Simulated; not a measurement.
# Co4I8, PBE: a self-consistent calculation at fixed positions

Program: an electronic-structure code (development build), plane waves with its own PAW datasets. The cell is strained, with displaced atoms. It was generated, and needn't be a real material.

## Input

Lengths are in Å, energies in eV and positions fractional. Keys for the starting density, mixing and convergence are left out.

```yaml
crystal:
  lattice:
    - [5.993905, 3.278507, 0.022361]
    - [-4.201778, 6.913542, 0.030221]
    - [1.952596, 3.400455, 6.809222]
  atoms:
    - { symbol: Co, position: [0.988233, 0.991955, 0.018339] }
    - { symbol: Co, position: [0.012662, 0.520637, 0.005856] }
    - { symbol: Co, position: [0.496571, 0.735998, 0.995186] }
    - { symbol: Co, position: [0.510112, 0.252333, 0.007575] }
    - { symbol: I, position: [0.033752, 0.190616, 0.245014] }
    - { symbol: I, position: [0.028963, 0.682401, 0.258872] }
    - { symbol: I, position: [0.534108, 0.931673, 0.249663] }
    - { symbol: I, position: [0.575419, 0.450367, 0.240767] }
    - { symbol: I, position: [0.442717, 0.551986, 0.743146] }
    - { symbol: I, position: [0.445042, 0.05573, 0.746823] }
    - { symbol: I, position: [0.965862, 0.323038, 0.735467] }
    - { symbol: I, position: [0.957204, 0.819293, 0.747677] }
kpoints:
  mp_grid: { grid: [3, 3, 3], shift: [0.0, 0.0, 0.5] }
magnetization:
  spin_polarized: false
scf:
  occupations: { method: fermi_dirac }
  lower_state_search: "off"
hamiltonian:
  pseudopotentials: { kind: paw }
  xc: pbe
basis:
  ecutwfc: 420
```

## Result

- Free energy: -80604.7192 eV per cell, -6717.0599 eV per atom (its zero depends on the PAW datasets)
- Energy extrapolated to zero smearing: -80604.3617 eV per cell
- Valence electrons: 204
- k-points at the start of the run: 14
- Spin: not polarised

Electrons near each atom are the smooth valence density's integral over a sphere (radii in Å: Co 1.39, I 1.40). The spheres may overlap, only waves up to 11 Å⁻¹ are summed, and the values aren't ionic charges.

| Atom | Electrons |
|---|---|
| Co 1 | 16.08 |
| Co 2 | 16.18 |
| Co 3 | 16.04 |
| Co 4 | 16.00 |
| I 5 | 14.99 |
| I 6 | 15.03 |
| I 7 | 15.00 |
| I 8 | 15.01 |
| I 9 | 15.02 |
| I 10 | 14.99 |
| I 11 | 15.01 |
| I 12 | 15.00 |

Long-wave Fourier components of the smooth valence density, as the integral over the cell of the density times exp(-iG·r), in electrons:

| h k l | d, Å | Re | Im |
|---|---|---|---|
| 0 1 0 | 7.730 | -3.35 | 4.00 |
| 0 0 1 | 6.790 | 61.3 | -2.62 |
| 1 0 1 | 6.114 | 5.40 | -1.58 |
| 1 0 0 | 6.082 | 2.28 | 1.53 |
| 0 1 1 | 6.052 | -0.64 | 1.88 |
| 1 -1 0 | 5.235 | -0.90 | -1.54 |
| 1 1 1 | 5.022 | -0.77 | 3.45 |
| 1 -1 1 | 4.597 | -0.73 | -0.19 |
| 0 1 -1 | 4.492 | -1.33 | 2.52 |
| 1 1 0 | 4.425 | 0.96 | 0.44 |
| 0 2 1 | 3.881 | -4.09 | -3.04 |
| 0 2 0 | 3.865 | 4.25 | -1.58 |
| 1 -1 -1 | 3.806 | 3.89 | -1.58 |
| 1 0 2 | 3.784 | -1.07 | -3.18 |

This state isn't known to be the ground state. Spin polarisation was switched off, and a magnetic state may lie much lower.
